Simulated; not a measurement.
# Zn2O2, PBE: a self-consistent calculation at fixed positions

Program: an electronic-structure code (development build), plane waves with its own PAW datasets. The cell is strained, with displaced atoms. It was generated, and needn't be a real material.

## Input

Lengths are in Å, energies in eV and positions fractional. Keys for the starting density, mixing and convergence are left out.

```yaml
crystal:
  lattice:
    - [1.663222, 2.891804, 0.033868]
    - [-1.650311, 2.88435, 0.058245]
    - [-0.039019, 0.085124, 5.321856]
  atoms:
    - { symbol: Zn, position: [0.333608, 0.289746, 0.987377] }
    - { symbol: Zn, position: [0.669432, 0.669125, 0.495744] }
    - { symbol: O, position: [0.342243, 0.2991, 0.377541] }
    - { symbol: O, position: [0.697504, 0.651175, 0.872572] }
kpoints:
  mp_grid: { grid: [6, 6, 4], shift: [0.0, 0.5, 0.5] }
magnetization:
  spin_polarized: false
scf:
  occupations: { method: fermi_dirac }
  lower_state_search: "off"
hamiltonian:
  pseudopotentials: { kind: paw }
  xc: pbe
basis:
  ecutwfc: 420
```

## Result

- Free energy: -7773.5325 eV per cell, -1943.3831 eV per atom (its zero depends on the PAW datasets)
- Energy extrapolated to zero smearing: -7773.5325 eV per cell
- Valence electrons: 36
- k-points at the start of the run: 72
- Spin: not polarised

Electrons near each atom are the smooth valence density's integral over a sphere (radii in Å: Zn 1.40, O 0.95). The spheres may overlap, only waves up to 11 Å⁻¹ are summed, and the values aren't ionic charges.

| Atom | Electrons |
|---|---|
| Zn 1 | 11.60 |
| Zn 2 | 11.66 |
| O 3 | 5.66 |
| O 4 | 5.68 |

Long-wave Fourier components of the smooth valence density, as its integral over the cell times exp(-iG·r), in electrons:

| h k l | d, Å | Re | Im |
|---|---|---|---|
| 0 0 1 | 5.319 | -0.16 | 0.66 |
| 1 1 0 | 2.887 | -15.6 | -1.40 |
| 1 0 0 | 2.880 | -12.0 | 0.57 |
| 0 1 0 | 2.868 | -9.91 | -1.40 |
| 0 0 2 | 2.660 | 15.6 | 9.93 |
| 1 1 1 | 2.572 | 2.67 | 7.17 |
| 0 1 1 | 2.555 | -3.11 | -10.0 |
| 1 0 1 | 2.536 | -3.74 | -7.91 |
| 1 0 -1 | 2.529 | 4.82 | -8.66 |
| 1 1 -1 | 2.504 | -5.00 | 7.58 |
| 0 1 -1 | 2.495 | 5.19 | -8.19 |
| 1 1 2 | 1.988 | -8.26 | -5.35 |
| 0 1 2 | 1.979 | -3.58 | -3.72 |
| 1 0 2 | 1.957 | -6.01 | -3.22 |

This state isn't known to be the ground state.
